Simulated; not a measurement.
# TiO3Ba, HSE06: a self-consistent calculation at fixed positions

Program: an electronic-structure code (development build), plane waves with its own PAW datasets. The cell is a known structure type with other elements put in, at an estimated volume. It was generated, and needn't be a real material.

## Input

Lengths are in Å, energies in eV and positions fractional. Keys for the starting density, mixing and convergence are left out.

```yaml
crystal:
  lattice:
    - [4.063688, 0.0, 0.0]
    - [0.0, 4.063688, 0.0]
    - [0.0, 0.0, 4.063688]
  atoms:
    - { symbol: Ti, position: [0.5, 0.5, 0.5], spin: 1.0 }
    - { symbol: O, position: [0.5, 0.5, 0.0] }
    - { symbol: O, position: [0.0, 0.5, 0.5] }
    - { symbol: O, position: [0.5, 0.0, 0.5] }
    - { symbol: Ba, position: [0.0, 0.0, 0.0] }
kpoints:
  mp_grid: { grid: [3, 3, 3], shift: [0, 0, 0] }
magnetization:
  spin_polarized: true
scf:
  occupations: { method: fermi_dirac }
hamiltonian:
  pseudopotentials: { kind: paw }
  xc: hse06
basis:
  ecutwfc: 420
```

## Result

The hybrid ran on the mesh above. Its free energy and density were then corrected to a 5×5×5 mesh, by adding the change that a PBE run showed between the two meshes.

- Free energy: -10163.3197 eV per cell, -2032.6639 eV per atom (its zero depends on the PAW datasets)
- Valence electrons: 40
- k-points at the start of the run: 4
- Spin: collinear, with every site's spin moment under 0.01 μB

Electrons near each atom are the smooth valence density's integral over a sphere (radii in Å: Ti 1.40, O 0.95, Ba 1.40). The spheres may overlap, only waves up to 11 Å⁻¹ are summed, and the values aren't ionic charges.

| Atom | Electrons |
|---|---|
| Ti 1 | 11.35 |
| O 2 | 5.71 |
| O 3 | 5.71 |
| O 4 | 5.71 |
| Ba 5 | 7.40 |

Long-wave Fourier components of the smooth valence density, as its integral over the cell times exp(-iG·r), in electrons:

| h k l | d, Å | Re | Im |
|---|---|---|---|
| 0 0 1 | 4.064 | -8.48 | 0.00 |
| 0 1 0 | 4.064 | -8.48 | 0.00 |
| 1 0 0 | 4.064 | -8.48 | 0.00 |
| 0 1 1 | 2.873 | 5.54 | 0.00 |
| 0 1 -1 | 2.873 | 5.54 | 0.00 |
| 1 0 1 | 2.873 | 5.54 | 0.00 |
| 1 0 -1 | 2.873 | 5.54 | 0.00 |
| 1 1 0 | 2.873 | 5.54 | 0.00 |
| 1 -1 0 | 2.873 | 5.54 | 0.00 |
| 1 1 1 | 2.346 | 7.33 | 0.00 |
| 1 1 -1 | 2.346 | 7.33 | 0.00 |
| 1 -1 1 | 2.346 | 7.33 | 0.00 |
| 1 -1 -1 | 2.346 | 7.33 | 0.00 |
| 0 0 2 | 2.032 | 15.1 | 0.00 |

This state isn't known to be the ground state. A hybrid can settle in a wrong state on a partly filled d or f shell, so these values are doubtful.
